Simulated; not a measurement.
# Tm2Ga4, r2SCAN: a self-consistent calculation at fixed positions

Program: an electronic-structure code (development build), plane waves with its own PAW datasets. The cell is strained, with displaced atoms. It was generated, and needn't be a real material.

## Input

Lengths are in Å, energies in eV and positions fractional. Keys for the starting density, mixing and convergence are left out.

```yaml
crystal:
  lattice:
    - [-2.065262, 3.505507, 4.029559]
    - [4.103519, -0.012752, -0.003186]
    - [2.044376, 3.480584, -4.019179]
  atoms:
    - { symbol: Tm, position: [0.820509, 0.532043, 0.671948] }
    - { symbol: Tm, position: [0.184833, 0.443024, 0.309115] }
    - { symbol: Ga, position: [0.225468, 0.156842, 0.873677] }
    - { symbol: Ga, position: [0.600884, 0.178538, 0.277136] }
    - { symbol: Ga, position: [0.828085, 0.802133, 0.128281] }
    - { symbol: Ga, position: [0.371453, 0.856746, 0.724522] }
kpoints:
  mp_grid: { grid: [4, 5, 4], shift: [0.5, 0.0, 0.5] }
magnetization:
  spin_polarized: false
scf:
  occupations: { method: cold, width: 0.1276 }
  lower_state_search: standard
hamiltonian:
  pseudopotentials: { kind: paw }
  xc: r2scan
basis:
  ecutwfc: 500
```

## Result

- Free energy: -41007.3873 eV per cell, -6834.5646 eV per atom (its zero depends on the PAW datasets)
- Energy extrapolated to zero smearing: -41007.3889 eV per cell
- Valence electrons: 98
- k-points at the start of the run: 40
- Spin: not polarised

Electrons near each atom are the smooth valence density's integral over a sphere (radii in Å: Tm 1.40, Ga 1.40). The spheres may overlap, only waves up to 11 Å⁻¹ are summed, and the values aren't ionic charges.

| Atom | Electrons |
|---|---|
| Tm 1 | 20.94 |
| Tm 2 | 20.97 |
| Ga 3 | 12.42 |
| Ga 4 | 12.19 |
| Ga 5 | 12.26 |
| Ga 6 | 12.32 |

Long-wave Fourier components of the smooth valence density, as the integral over the cell of the density times exp(-iG·r), in electrons:

| h k l | d, Å | Re | Im |
|---|---|---|---|
| 1 0 0 | 5.283 | 6.56 | -2.98 |
| 0 0 1 | 5.267 | -4.49 | -1.09 |
| 1 0 -1 | 4.023 | 3.21 | -1.26 |
| 1 -1 -1 | 3.658 | -8.70 | 2.89 |
| 0 1 0 | 3.653 | -14.0 | -2.65 |
| 1 -1 0 | 3.548 | -4.86 | -9.08 |
| 0 1 1 | 3.529 | 5.68 | 5.14 |
| 1 0 1 | 3.493 | -1.45 | -3.32 |
| 2 -1 -1 | 2.664 | -28.8 | 9.82 |
| 0 1 -1 | 2.657 | 26.0 | -1.78 |
| 1 1 0 | 2.653 | -28.3 | -0.74 |
| 1 -1 -2 | 2.652 | 35.0 | -1.65 |
| 2 0 0 | 2.641 | -29.8 | 5.46 |
| 0 0 2 | 2.634 | -35.4 | -2.03 |

This state isn't known to be the ground state. Spin polarisation was switched off, and a magnetic state may lie much lower.
